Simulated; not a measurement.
# Ni3PdSb4Pr2, PBE: a self-consistent calculation at fixed positions

Program: an electronic-structure code (development build), plane waves with its own PAW datasets. The cell is a crystal's, with a point defect. It was generated, and needn't be a real material.

## Input

Lengths are in Å, energies in eV and positions fractional. Keys for the starting density, mixing and convergence are left out.

```yaml
crystal:
  lattice:
    - [-1.979251, 6.459284, 5.136372]
    - [4.174319, -0.006783, 0.098317]
    - [1.965685, 2.022545, -4.978973]
  atoms:
    - { symbol: Ni, position: [0.355345, 0.234268, 0.892825] }
    - { symbol: Ni, position: [0.851656, 0.248181, 0.375773] }
    - { symbol: Ni, position: [0.101097, 0.748278, 0.627359] }
    - { symbol: Pd, position: [0.625447, 0.762913, 0.121195] }
    - { symbol: Sb, position: [0.204233, 0.372469, 0.376756] }
    - { symbol: Sb, position: [0.714206, 0.408814, 0.927174] }
    - { symbol: Sb, position: [0.307928, 0.602757, 0.065507] }
    - { symbol: Sb, position: [0.8059, 0.614108, 0.522099] }
    - { symbol: Pr, position: [0.017564, 0.981654, 0.039803] }
    - { symbol: Pr, position: [0.500162, 0.016831, 0.484663] }
kpoints:
  mp_grid: { grid: [3, 5, 4], shift: [0.5, 0.5, 0.0] }
magnetization:
  spin_polarized: false
scf:
  occupations: { method: fermi_dirac }
  lower_state_search: "off"
hamiltonian:
  pseudopotentials: { kind: paw }
  xc: pbe
basis:
  ecutwfc: 420
```

## Result

- Free energy: -64295.2517 eV per cell, -6429.5252 eV per atom (its zero depends on the PAW datasets)
- Energy extrapolated to zero smearing: -64294.8300 eV per cell
- Valence electrons: 158
- k-points at the start of the run: 31
- Spin: not polarised

Electrons near each atom are the smooth valence density's integral over a sphere (radii in Å: Ni 1.38, Pd 1.40, Sb 1.40, Pr 1.40). The spheres may overlap, only waves up to 11 Å⁻¹ are summed, and the values aren't ionic charges.

| Atom | Electrons |
|---|---|
| Ni 1 | 17.88 |
| Ni 2 | 18.24 |
| Ni 3 | 17.77 |
| Pd 4 | 17.89 |
| Sb 5 | 13.91 |
| Sb 6 | 13.58 |
| Sb 7 | 14.12 |
| Sb 8 | 14.01 |
| Pr 9 | 10.61 |
| Pr 10 | 10.55 |

Long-wave Fourier components of the smooth valence density, as its integral over the cell times exp(-iG·r), in electrons:

| h k l | d, Å | Re | Im |
|---|---|---|---|
| 1 0 0 | 7.926 | 2.31 | 0.98 |
| 0 0 1 | 5.186 | 2.05 | -9.94 |
| 1 0 -1 | 5.061 | -38.0 | -9.57 |
| 2 0 0 | 3.963 | -23.4 | 2.72 |
| 0 1 0 | 3.922 | -15.2 | -1.35 |
| 1 0 1 | 3.859 | -13.9 | -6.90 |
| 1 -1 -1 | 3.794 | -13.5 | 5.97 |
| 2 0 -1 | 3.708 | -6.15 | -6.01 |
| 1 -1 0 | 3.704 | 0.94 | -5.83 |
| 0 1 1 | 3.636 | -4.52 | -0.04 |
| 1 1 0 | 3.352 | -3.72 | 1.67 |
| 2 -1 -1 | 3.242 | 0.83 | 7.51 |
| 2 -1 0 | 2.980 | -5.55 | -15.6 |
| 1 1 1 | 2.966 | -7.52 | -2.00 |

This state isn't known to be the ground state.
